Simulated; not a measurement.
# P2Ge2TlSe2Co2, a composed functional: a self-consistent calculation at fixed positions

Program: an electronic-structure code (development build), plane waves with its own PAW datasets. The cell is a stack of two films. It was generated, and needn't be a real material.

## Input

Lengths are in Å, energies in eV and positions fractional. Keys for the starting density, mixing and convergence are left out.

```yaml
crystal:
  lattice:
    - [3.729015, 0.04421, -0.011308]
    - [0.04421, 3.827099, -0.032997]
    - [-0.040461, -0.118073, 13.524356]
  atoms:
    - { symbol: P, position: [0.733955, 0.708798, 0.11188] }
    - { symbol: P, position: [0.236059, 0.208967, 0.310632] }
    - { symbol: Ge, position: [0.228645, 0.219657, 0.086286] }
    - { symbol: Ge, position: [0.74386, 0.701283, 0.276098] }
    - { symbol: Tl, position: [0.099104, 0.739172, 0.626308] }
    - { symbol: Se, position: [0.603822, 0.240554, 0.789325] }
    - { symbol: Se, position: [0.613265, 0.25287, 0.465463] }
    - { symbol: Co, position: [0.092232, 0.249861, 0.899362] }
    - { symbol: Co, position: [0.612599, 0.760856, 0.897601] }
kpoints:
  mp_grid: { grid: [5, 5, 2], shift: [0.5, 0.5, 0.0] }
magnetization:
  spin_polarized: false
scf:
  occupations: { method: fermi_dirac }
  lower_state_search: "off"
hamiltonian:
  pseudopotentials: { kind: paw }
  xc: { exchange: { pbe: 0.1, rpbe: 0.9 }, correlation: pbe }
basis:
  ecutwfc: 420
```

## Result

- Free energy: -42782.7416 eV per cell, -4753.6380 eV per atom (its zero depends on the PAW datasets)
- Energy extrapolated to zero smearing: -42782.5842 eV per cell
- Valence electrons: 117
- k-points at the start of the run: 26
- Spin: not polarised

Electrons near each atom are the smooth valence density's integral over a sphere (radii in Å: P 1.39, Ge 1.40, Tl 1.40, Se 1.40, Co 1.39). The spheres may overlap, only waves up to 11 Å⁻¹ are summed, and the values aren't ionic charges.

| Atom | Electrons |
|---|---|
| P 1 | 4.52 |
| P 2 | 4.28 |
| Ge 3 | 12.70 |
| Ge 4 | 12.90 |
| Tl 5 | 11.12 |
| Se 6 | 15.14 |
| Se 7 | 14.84 |
| Co 8 | 16.57 |
| Co 9 | 16.42 |

Long-wave Fourier components of the smooth valence density, as its integral over the cell times exp(-iG·r), in electrons:

| h k l | d, Å | Re | Im |
|---|---|---|---|
| 0 0 1 | 13.523 | 17.9 | 12.6 |
| 0 0 2 | 6.761 | 1.18 | 24.0 |
| 0 0 3 | 4.508 | -16.6 | 13.6 |
| 0 1 0 | 3.826 | -0.31 | -16.5 |
| 1 0 0 | 3.728 | -10.1 | 12.0 |
| 0 1 -1 | 3.698 | -4.03 | -7.78 |
| 0 1 1 | 3.665 | 10.2 | -2.00 |
| 1 0 -1 | 3.599 | 2.42 | -7.10 |
| 1 0 1 | 3.589 | 5.45 | -11.9 |
| 0 0 4 | 3.381 | -15.4 | -3.32 |
| 0 1 -2 | 3.355 | -6.67 | -12.7 |
| 0 1 2 | 3.305 | 12.1 | -12.9 |
| 1 0 -2 | 3.273 | 22.1 | 2.63 |
| 1 0 2 | 3.257 | -19.3 | -25.4 |

This state isn't known to be the ground state.
